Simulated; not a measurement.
# CsLuAg5Se2, r2SCAN: a self-consistent calculation at fixed positions

Program: an electronic-structure code (development build), plane waves with its own PAW datasets. The cell is a known structure type with other elements put in, then strained and with its atoms displaced. It was generated, and needn't be a real material.

## Input

Lengths are in Å, energies in eV and positions fractional. Keys for the starting density, mixing and convergence are left out.

```yaml
crystal:
  lattice:
    - [4.24374, 0.008207, -0.013555]
    - [0.008207, 4.242639, 0.002329]
    - [-0.035521, 0.006104, 11.124795]
  atoms:
    - { symbol: Cs, position: [0.506307, 0.497203, 0.500701] }
    - { symbol: Lu, position: [0.499435, 0.494474, 0.004745] }
    - { symbol: Ag, position: [0.004939, 0.00903, 0.004602] }
    - { symbol: Ag, position: [0.982265, 0.49686, 0.201974] }
    - { symbol: Ag, position: [0.510132, 0.995795, 0.188845] }
    - { symbol: Ag, position: [0.010485, 0.497387, 0.795228] }
    - { symbol: Ag, position: [0.497522, 0.997901, 0.801477] }
    - { symbol: Se, position: [0.015623, 0.984012, 0.321198] }
    - { symbol: Se, position: [0.006089, 0.006001, 0.671384] }
kpoints:
  mp_grid: { grid: [4, 4, 2], shift: [0.5, 0.5, 0.5] }
magnetization:
  spin_polarized: false
scf:
  occupations: { method: fermi_dirac }
  lower_state_search: "off"
hamiltonian:
  pseudopotentials: { kind: paw }
  xc: r2scan
basis:
  ecutwfc: 500
```

## Result

- Free energy: -69408.1254 eV per cell, -7712.0139 eV per atom (its zero depends on the PAW datasets)
- Energy extrapolated to zero smearing: -69408.0566 eV per cell
- Valence electrons: 161
- k-points at the start of the run: 16
- Spin: not polarised

Electrons near each atom are the smooth valence density's integral over a sphere (radii in Å: Cs 1.40, Lu 1.40, Ag 1.40, Se 1.40). The spheres may overlap, only waves up to 11 Å⁻¹ are summed, and the values aren't ionic charges.

| Atom | Electrons |
|---|---|
| Cs 1 | 6.70 |
| Lu 2 | 22.78 |
| Ag 3 | 18.14 |
| Ag 4 | 18.23 |
| Ag 5 | 18.21 |
| Ag 6 | 18.18 |
| Ag 7 | 18.16 |
| Se 8 | 15.24 |
| Se 9 | 15.24 |

Long-wave Fourier components of the smooth valence density, as its integral over the cell times exp(-iG·r), in electrons:

| h k l | d, Å | Re | Im |
|---|---|---|---|
| 0 0 1 | 11.125 | 43.6 | -1.05 |
| 0 0 2 | 5.562 | -24.9 | -5.13 |
| 1 0 0 | 4.244 | 16.2 | -0.69 |
| 0 1 0 | 4.243 | 16.3 | -0.79 |
| 1 0 -1 | 3.973 | -16.3 | 0.84 |
| 0 1 1 | 3.966 | -8.22 | -1.56 |
| 0 1 -1 | 3.963 | -11.5 | -1.89 |
| 1 0 1 | 3.957 | -10.4 | 0.28 |
| 0 0 3 | 3.708 | 6.17 | -4.11 |
| 1 0 -2 | 3.384 | -26.5 | -0.87 |
| 0 1 2 | 3.375 | -21.1 | -3.17 |
| 0 1 -2 | 3.372 | -18.6 | -0.76 |
| 1 0 2 | 3.364 | -21.3 | 0.21 |
| 1 1 0 | 3.006 | 4.02 | -2.26 |

This state isn't known to be the ground state.
